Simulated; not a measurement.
# HfGa2, PBE: a self-consistent calculation at fixed positions

Program: an electronic-structure code (development build), plane waves with its own PAW datasets. The cell is a known structure type with other elements put in, at an estimated volume. It was generated, and needn't be a real material.

## Input

Lengths are in Å, energies in eV and positions fractional. Keys for the starting density, mixing and convergence are left out.

```yaml
crystal:
  lattice:
    - [1.930146, 3.343111, 0.0]
    - [-1.930146, 3.343111, 0.0]
    - [0.0, 0.0, 4.01984]
  atoms:
    - { symbol: Hf, position: [0.0, 0.0, 0.0] }
    - { symbol: Ga, position: [0.3333, 0.3334, 0.5] }
    - { symbol: Ga, position: [0.6666, 0.6667, 0.5] }
kpoints:
  mp_grid: { grid: [5, 5, 5], shift: [0.0, 0.0, 0.0] }
magnetization:
  spin_polarized: false
scf:
  occupations: { method: fermi_dirac }
  lower_state_search: "off"
hamiltonian:
  pseudopotentials: { kind: paw }
  xc: pbe
basis:
  ecutwfc: 420
```

## Result

- Free energy: -23287.7529 eV per cell, -7762.5843 eV per atom (its zero depends on the PAW datasets)
- Energy extrapolated to zero smearing: -23287.7436 eV per cell
- Valence electrons: 52
- k-points at the start of the run: 27
- Spin: not polarised

Electrons near each atom are the smooth valence density's integral over a sphere (radii in Å: Hf 1.40, Ga 1.40). The spheres may overlap, only waves up to 11 Å⁻¹ are summed, and the values aren't ionic charges.

| Atom | Electrons |
|---|---|
| Hf 1 | 23.84 |
| Ga 2 | 12.77 |
| Ga 3 | 12.77 |

Long-wave Fourier components of the smooth valence density, as its integral over the cell times exp(-iG·r), in electrons:

| h k l | d, Å | Re | Im |
|---|---|---|---|
| 0 0 1 | 4.020 | -0.51 | 0.00 |
| 1 1 0 | 3.343 | 8.84 | 0.00 |
| 0 1 0 | 3.343 | 8.84 | 0.00 |
| 1 0 0 | 3.343 | 8.84 | 0.00 |
| 1 1 1 | 2.570 | 23.7 | 0.00 |
| 1 1 -1 | 2.570 | 23.7 | 0.00 |
| 0 1 1 | 2.570 | 23.7 | 0.00 |
| 0 1 -1 | 2.570 | 23.7 | 0.00 |
| 1 0 1 | 2.570 | 23.7 | 0.00 |
| 1 0 -1 | 2.570 | 23.7 | 0.00 |
| 0 0 2 | 2.010 | 26.1 | 0.00 |
| 1 2 0 | 1.930 | 25.0 | 0.00 |
| 2 1 0 | 1.930 | 25.0 | 0.00 |
| 1 -1 0 | 1.930 | 25.0 | 0.01 |

This state isn't known to be the ground state.
